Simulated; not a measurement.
# Se2K3NaO8, r2SCAN: a self-consistent calculation at fixed positions

Program: an electronic-structure code (development build), plane waves with its own PAW datasets. The cell matches entry 2101023 of the Crystallography Open Database, at 1.026 times its volume per atom.

## Input

Lengths are in Å, energies in eV and positions fractional. Keys for the starting density, mixing and convergence are left out.

```yaml
crystal:
  lattice:
    - [5.956483, 0.0, 0.0]
    - [-2.978241, 5.158469, 0.0]
    - [0.0, 0.0, 7.616552]
  atoms:
    - { symbol: Se, position: [0.3333, 0.6667, 0.27241] }
    - { symbol: Se, position: [0.6667, 0.3333, 0.72759] }
    - { symbol: K, position: [0.3333, 0.6667, 0.824] }
    - { symbol: K, position: [0.6667, 0.3333, 0.176] }
    - { symbol: K, position: [0.0, 0.0, 0.5] }
    - { symbol: Na, position: [0.0, 0.0, 0.0] }
    - { symbol: O, position: [0.3333, 0.6667, 0.4852] }
    - { symbol: O, position: [0.6667, 0.3333, 0.5148] }
    - { symbol: O, position: [0.1842, 0.3685, 0.1965] }
    - { symbol: O, position: [0.6315, 0.8157, 0.1965] }
    - { symbol: O, position: [0.1843, 0.8158, 0.1965] }
    - { symbol: O, position: [0.3685, 0.1842, 0.8035] }
    - { symbol: O, position: [0.8157, 0.6315, 0.8035] }
    - { symbol: O, position: [0.8158, 0.1843, 0.8035] }
kpoints:
  mp_grid: { grid: [4, 4, 3], shift: [0.0, 0.0, 0.0] }
magnetization:
  spin_polarized: false
scf:
  occupations: { method: gaussian, width: 0.0332 }
  lower_state_search: "off"
hamiltonian:
  pseudopotentials: { kind: paw }
  xc: r2scan
basis:
  ecutwfc: 500
```

## Result

- Free energy: -21621.6310 eV per cell, -1544.4022 eV per atom (its zero depends on the PAW datasets)
- Energy extrapolated to zero smearing: -21621.6310 eV per cell
- Valence electrons: 116
- k-points at the start of the run: 17
- Spin: not polarised

Electrons near each atom are the smooth valence density's integral over a sphere (radii in Å: Se 1.40, K 1.40, Na 1.40, O 0.95). The spheres may overlap, only waves up to 11 Å⁻¹ are summed, and the values aren't ionic charges.

| Atom | Electrons |
|---|---|
| Se 1 | 18.46 |
| Se 2 | 18.46 |
| K 3 | 7.82 |
| K 4 | 7.82 |
| K 5 | 7.80 |
| Na 6 | 8.28 |
| O 7 | 5.82 |
| O 8 | 5.82 |
| O 9 | 5.82 |
| O 10 | 5.82 |
| O 11 | 5.82 |
| O 12 | 5.82 |
| O 13 | 5.82 |
| O 14 | 5.82 |

Long-wave Fourier components of the smooth valence density, as its integral over the cell times exp(-iG·r), in electrons:

| h k l | d, Å | Re | Im |
|---|---|---|---|
| 0 0 1 | 7.617 | 3.33 | 0.00 |
| 0 1 0 | 5.159 | -9.68 | 0.00 |
| 1 0 0 | 5.159 | -9.68 | 0.00 |
| 1 -1 0 | 5.159 | -9.71 | 0.00 |
| 0 1 1 | 4.271 | 28.9 | 0.00 |
| 0 1 -1 | 4.271 | -17.7 | 0.00 |
| 1 0 1 | 4.271 | -17.7 | 0.00 |
| 1 0 -1 | 4.271 | 28.9 | 0.00 |
| 1 -1 1 | 4.271 | 28.9 | 0.00 |
| 1 -1 -1 | 4.271 | -17.7 | 0.00 |
| 0 0 2 | 3.808 | -30.7 | 0.00 |
| 0 1 2 | 3.064 | 12.2 | 0.00 |
| 0 1 -2 | 3.064 | 27.1 | 0.00 |
| 1 0 2 | 3.064 | 27.1 | 0.00 |

This state isn't known to be the ground state.
